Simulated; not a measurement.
# Mg2Si2Ce, PBE: a self-consistent calculation at fixed positions

Program: an electronic-structure code (development build), plane waves with its own PAW datasets. The cell is strained, with displaced atoms. It was generated, and needn't be a real material.

## Input

Lengths are in Å, energies in eV and positions fractional. Keys for the starting density, mixing and convergence are left out.

```yaml
crystal:
  lattice:
    - [4.210229, -0.000701, 0.009826]
    - [-0.000701, 4.200334, -0.005814]
    - [0.013329, -0.007887, 5.697127]
  atoms:
    - { symbol: Mg, position: [0.001163, 0.511881, 0.518243] }
    - { symbol: Mg, position: [0.508302, 0.951301, 0.473341] }
    - { symbol: Si, position: [0.466049, 0.49145, 0.238468] }
    - { symbol: Si, position: [0.524708, 0.482551, 0.74512] }
    - { symbol: Ce, position: [0.991201, 0.017275, 0.033577] }
kpoints:
  mp_grid: { grid: [4, 4, 3], shift: [0.5, 0.5, 0.0] }
magnetization:
  spin_polarized: false
scf:
  occupations: { method: fermi_dirac }
  lower_state_search: "off"
hamiltonian:
  pseudopotentials: { kind: paw }
  xc: pbe
basis:
  ecutwfc: 420
```

## Result

- Free energy: -11695.5360 eV per cell, -2339.1072 eV per atom (its zero depends on the PAW datasets)
- Energy extrapolated to zero smearing: -11695.4116 eV per cell
- Valence electrons: 40
- k-points at the start of the run: 24
- Spin: not polarised

Electrons near each atom are the smooth valence density's integral over a sphere (radii in Å: Mg 1.40, Si 1.40, Ce 1.40). The spheres may overlap, only waves up to 11 Å⁻¹ are summed, and the values aren't ionic charges.

| Atom | Electrons |
|---|---|
| Mg 1 | 9.34 |
| Mg 2 | 9.36 |
| Si 3 | 3.42 |
| Si 4 | 3.36 |
| Ce 5 | 9.29 |

Long-wave Fourier components of the smooth valence density, as its integral over the cell times exp(-iG·r), in electrons:

| h k l | d, Å | Re | Im |
|---|---|---|---|
| 0 0 1 | 5.697 | -8.67 | -2.33 |
| 1 0 0 | 4.210 | 2.82 | 0.64 |
| 0 1 0 | 4.200 | 2.36 | 1.95 |
| 1 0 1 | 3.393 | 4.80 | 0.87 |
| 0 1 -1 | 3.385 | 5.38 | -0.20 |
| 1 0 -1 | 3.378 | 5.68 | -1.00 |
| 0 1 1 | 3.376 | 5.93 | -6.59 |
| 1 -1 0 | 2.974 | -7.28 | 2.65 |
| 1 1 0 | 2.973 | -7.44 | -1.23 |
| 0 0 2 | 2.849 | 15.1 | -1.24 |
| 1 -1 1 | 2.642 | 17.0 | -1.80 |
| 1 1 1 | 2.637 | 16.2 | 0.56 |
| 1 1 -1 | 2.634 | 16.6 | 1.37 |
| 1 -1 -1 | 2.631 | 15.3 | -0.84 |

This state isn't known to be the ground state.
